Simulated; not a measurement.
# AlTiCu2, r2SCAN: a self-consistent calculation at fixed positions

Program: an electronic-structure code (development build), plane waves with its own PAW datasets. The cell is strained, with displaced atoms. It was generated, and needn't be a real material.

## Input

Lengths are in Å, energies in eV and positions fractional. Keys for the starting density, mixing and convergence are left out.

```yaml
crystal:
  lattice:
    - [0.013907, 3.089249, 3.098668]
    - [3.157739, 0.074436, 3.038139]
    - [3.185977, 3.056959, 0.046198]
  atoms:
    - { symbol: Al, position: [0.984958, 0.969327, 0.98149] }
    - { symbol: Ti, position: [0.482181, 0.466049, 0.522226] }
    - { symbol: Cu, position: [0.186281, 0.309006, 0.185614] }
    - { symbol: Cu, position: [0.695602, 0.802032, 0.750673] }
kpoints:
  mp_grid: { grid: [5, 5, 5], shift: [0.0, 0.0, 0.5] }
magnetization:
  spin_polarized: true
  magnetic_field: -5.6
scf:
  occupations: { method: fermi_dirac }
hamiltonian:
  pseudopotentials: { kind: paw }
  xc: r2scan
basis:
  ecutwfc: 500
```

## Result

- Free energy: -16307.7752 eV per cell, -4076.9438 eV per atom (its zero depends on the PAW datasets)
- Energy extrapolated to zero smearing: -16307.7460 eV per cell
- Valence electrons: 53
- k-points at the start of the run: 63
- Spin: collinear, with every site's spin moment under 0.01 μB

Electrons near each atom are the smooth valence density's integral over a sphere (radii in Å: Al 1.40, Ti 1.40, Cu 1.40). The spheres may overlap, only waves up to 11 Å⁻¹ are summed, and the values aren't ionic charges.

| Atom | Electrons |
|---|---|
| Al 1 | 2.21 |
| Ti 2 | 10.86 |
| Cu 3 | 18.81 |
| Cu 4 | 18.79 |

Long-wave Fourier components of the smooth valence density, as the integral over the cell of the density times exp(-iG·r), in electrons:

| h k l | d, Å | Re | Im |
|---|---|---|---|
| 1 1 1 | 3.610 | -13.7 | -2.59 |
| 1 0 0 | 3.589 | -6.40 | -0.49 |
| 0 0 1 | 3.535 | -0.97 | 2.54 |
| 0 1 0 | 3.493 | -7.70 | -1.33 |
| 0 1 1 | 3.165 | -20.9 | 5.16 |
| 1 1 0 | 3.044 | -21.9 | 1.90 |
| 1 0 1 | 3.034 | -16.2 | -15.6 |
| 1 1 2 | 2.205 | 25.6 | 9.37 |
| 1 0 -1 | 2.199 | 28.7 | 5.39 |
| 1 2 1 | 2.188 | 28.4 | -1.01 |
| 2 1 1 | 2.188 | 24.6 | 14.7 |
| 1 -1 0 | 2.175 | 23.2 | 15.4 |
| 0 1 -1 | 2.112 | 24.2 | -10.3 |
| 1 2 2 | 1.905 | 3.83 | -0.66 |

This state isn't known to be the ground state.
